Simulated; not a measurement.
# CsHgF3, r2SCAN: a self-consistent calculation at fixed positions

Program: an electronic-structure code (development build), plane waves with its own PAW datasets. The cell is a known structure type with other elements put in, at an estimated volume. It was generated, and needn't be a real material.

## Input

Lengths are in Å, energies in eV and positions fractional. Keys for the starting density, mixing and convergence are left out.

```yaml
crystal:
  lattice:
    - [4.536119, 0.0, 0.0]
    - [0.0, 4.536119, 0.0]
    - [0.0, 0.0, 4.536119]
  atoms:
    - { symbol: Cs, position: [0.0, 0.0, 0.0] }
    - { symbol: Hg, position: [0.5, 0.5, 0.5] }
    - { symbol: F, position: [0.0, 0.5, 0.5] }
    - { symbol: F, position: [0.5, 0.0, 0.5] }
    - { symbol: F, position: [0.5, 0.5, 0.0] }
kpoints:
  mp_grid: { grid: [4, 4, 4], shift: [0.0, 0.0, 0.0] }
magnetization:
  spin_polarized: false
scf:
  occupations: { method: fermi_dirac }
  lower_state_search: "off"
hamiltonian:
  pseudopotentials: { kind: paw }
  xc: r2scan
basis:
  ecutwfc: 500
```

## Result

- Free energy: -21945.3067 eV per cell, -4389.0613 eV per atom (its zero depends on the PAW datasets)
- Energy extrapolated to zero smearing: -21945.3065 eV per cell
- Valence electrons: 50
- k-points at the start of the run: 10
- Spin: not polarised

Electrons near each atom are the smooth valence density's integral over a sphere (radii in Å: Cs 1.40, Hg 1.40, F 0.96). The spheres may overlap, only waves up to 11 Å⁻¹ are summed, and the values aren't ionic charges.

| Atom | Electrons |
|---|---|
| Cs 1 | 6.69 |
| Hg 2 | 18.42 |
| F 3 | 6.70 |
| F 4 | 6.70 |
| F 5 | 6.70 |

Long-wave Fourier components of the smooth valence density, as its integral over the cell times exp(-iG·r), in electrons:

| h k l | d, Å | Re | Im |
|---|---|---|---|
| 0 0 1 | 4.536 | -16.9 | 0.00 |
| 0 1 0 | 4.536 | -16.9 | 0.00 |
| 1 0 0 | 4.536 | -16.9 | 0.00 |
| 0 1 1 | 3.208 | 10.8 | 0.00 |
| 0 1 -1 | 3.208 | 10.8 | 0.00 |
| 1 0 1 | 3.208 | 10.8 | 0.00 |
| 1 0 -1 | 3.208 | 10.8 | 0.00 |
| 1 1 0 | 3.208 | 10.8 | 0.00 |
| 1 -1 0 | 3.208 | 10.8 | 0.00 |
| 1 1 1 | 2.619 | 6.30 | 0.00 |
| 1 1 -1 | 2.619 | 6.30 | 0.00 |
| 1 -1 1 | 2.619 | 6.30 | 0.00 |
| 1 -1 -1 | 2.619 | 6.30 | 0.00 |
| 0 0 2 | 2.268 | 24.3 | 0.00 |

This state isn't known to be the ground state.
